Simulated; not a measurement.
# YSb, PBE: a self-consistent calculation at fixed positions

Program: an electronic-structure code (development build), plane waves with its own PAW datasets. The cell is a known structure type with other elements put in, then strained and with its atoms displaced. It was generated, and needn't be a real material.

## Input

Lengths are in Å, energies in eV and positions fractional. Keys for the starting density, mixing and convergence are left out.

```yaml
crystal:
  lattice:
    - [0.002841, 3.10815, 3.107486]
    - [3.113172, -0.010968, 3.121295]
    - [3.099275, 3.108062, 0.002928]
  atoms:
    - { symbol: "Y", position: [0.476992, 0.536377, 0.473277] }
    - { symbol: Sb, position: [0.907993, 0.018344, 0.055142] }
kpoints:
  mp_grid: { grid: [5, 5, 5], shift: [0.0, 0.5, 0.5] }
magnetization:
  spin_polarized: false
scf:
  occupations: { method: fermi_dirac }
  lower_state_search: "off"
hamiltonian:
  pseudopotentials: { kind: paw }
  xc: pbe
basis:
  ecutwfc: 420
```

## Result

- Free energy: -10335.2679 eV per cell, -5167.6339 eV per atom (its zero depends on the PAW datasets)
- Energy extrapolated to zero smearing: -10335.2658 eV per cell
- Valence electrons: 26
- k-points at the start of the run: 63
- Spin: not polarised

Electrons near each atom are the smooth valence density's integral over a sphere (radii in Å: Y 1.40, Sb 1.40). The spheres may overlap, only waves up to 11 Å⁻¹ are summed, and the values aren't ionic charges.

| Atom | Electrons |
|---|---|
| Y 1 | 8.84 |
| Sb 2 | 13.33 |

Long-wave Fourier components of the smooth valence density, as its integral over the cell times exp(-iG·r), in electrons:

| h k l | d, Å | Re | Im |
|---|---|---|---|
| 0 1 0 | 3.607 | 4.10 | 0.25 |
| 1 1 1 | 3.590 | 3.95 | 0.67 |
| 1 0 0 | 3.585 | 2.38 | 4.72 |
| 0 0 1 | 3.585 | 3.47 | -4.56 |
| 1 0 1 | 3.114 | 14.1 | 3.78 |
| 1 1 0 | 3.113 | 13.6 | 3.66 |
| 0 1 1 | 3.105 | 13.6 | -4.42 |
| 0 1 -1 | 2.205 | 9.49 | 0.17 |
| 1 2 1 | 2.204 | 9.86 | -0.48 |
| 1 -1 0 | 2.202 | 8.18 | 5.41 |
| 2 1 1 | 2.198 | 8.29 | 4.92 |
| 1 1 2 | 2.195 | 9.61 | -0.63 |
| 1 0 -1 | 2.192 | 7.29 | 5.09 |
| 1 2 0 | 1.882 | 2.61 | 2.57 |

This state isn't known to be the ground state.
